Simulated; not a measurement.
# LaSr, PBE0: a self-consistent calculation at fixed positions

Program: an electronic-structure code (development build), plane waves with its own PAW datasets. The cell is a known structure type with other elements put in, at an estimated volume. It was generated, and needn't be a real material.

## Input

Lengths are in Å, energies in eV and positions fractional. Keys for the starting density, mixing and convergence are left out.

```yaml
crystal:
  lattice:
    - [0.0, 3.154928, 3.154928]
    - [3.154928, 0.0, 3.154928]
    - [3.154928, 3.154928, 0.0]
  atoms:
    - { symbol: La, position: [0.0, 0.0, 0.0] }
    - { symbol: Sr, position: [0.5, 0.5, 0.5] }
kpoints:
  mp_grid: { grid: [3, 3, 3], shift: [0, 0, 0] }
magnetization:
  spin_polarized: false
scf:
  occupations: { method: fermi_dirac }
hamiltonian:
  pseudopotentials: { kind: paw }
  xc: pbe0
basis:
  ecutwfc: 420
```

## Result

The hybrid ran on the mesh above. Its free energy and density were then corrected to a 5×5×5 mesh, by adding the change that a PBE run showed between the two meshes.

- Free energy: -9797.6902 eV per cell, -4898.8451 eV per atom (its zero depends on the PAW datasets)
- Valence electrons: 21
- k-points at the start of the run: 4
- Spin: not polarised

Electrons near each atom are the smooth valence density's integral over a sphere (radii in Å: La 1.40, Sr 1.40). The spheres may overlap, only waves up to 11 Å⁻¹ are summed, and the values aren't ionic charges.

| Atom | Electrons |
|---|---|
| La 1 | 8.33 |
| Sr 2 | 8.27 |

Long-wave Fourier components of the smooth valence density, as its integral over the cell times exp(-iG·r), in electrons:

| h k l | d, Å | Re | Im |
|---|---|---|---|
| 0 0 1 | 3.643 | -0.37 | 0.00 |
| 0 1 0 | 3.643 | -0.37 | 0.00 |
| 1 0 0 | 3.643 | -0.37 | 0.00 |
| 1 1 1 | 3.643 | -0.37 | 0.00 |
| 0 1 1 | 3.155 | 8.91 | 0.00 |
| 1 0 1 | 3.155 | 8.91 | 0.00 |
| 1 1 0 | 3.155 | 8.91 | 0.00 |
| 1 2 1 | 2.231 | 5.04 | 0.00 |
| 2 1 1 | 2.231 | 5.04 | 0.00 |
| 0 1 -1 | 2.231 | 5.04 | 0.00 |
| 1 0 -1 | 2.231 | 5.04 | 0.00 |
| 1 1 2 | 2.231 | 5.04 | 0.00 |
| 1 -1 0 | 2.231 | 5.04 | 0.00 |
| 1 2 2 | 1.903 | -0.90 | 0.00 |

This state isn't known to be the ground state.
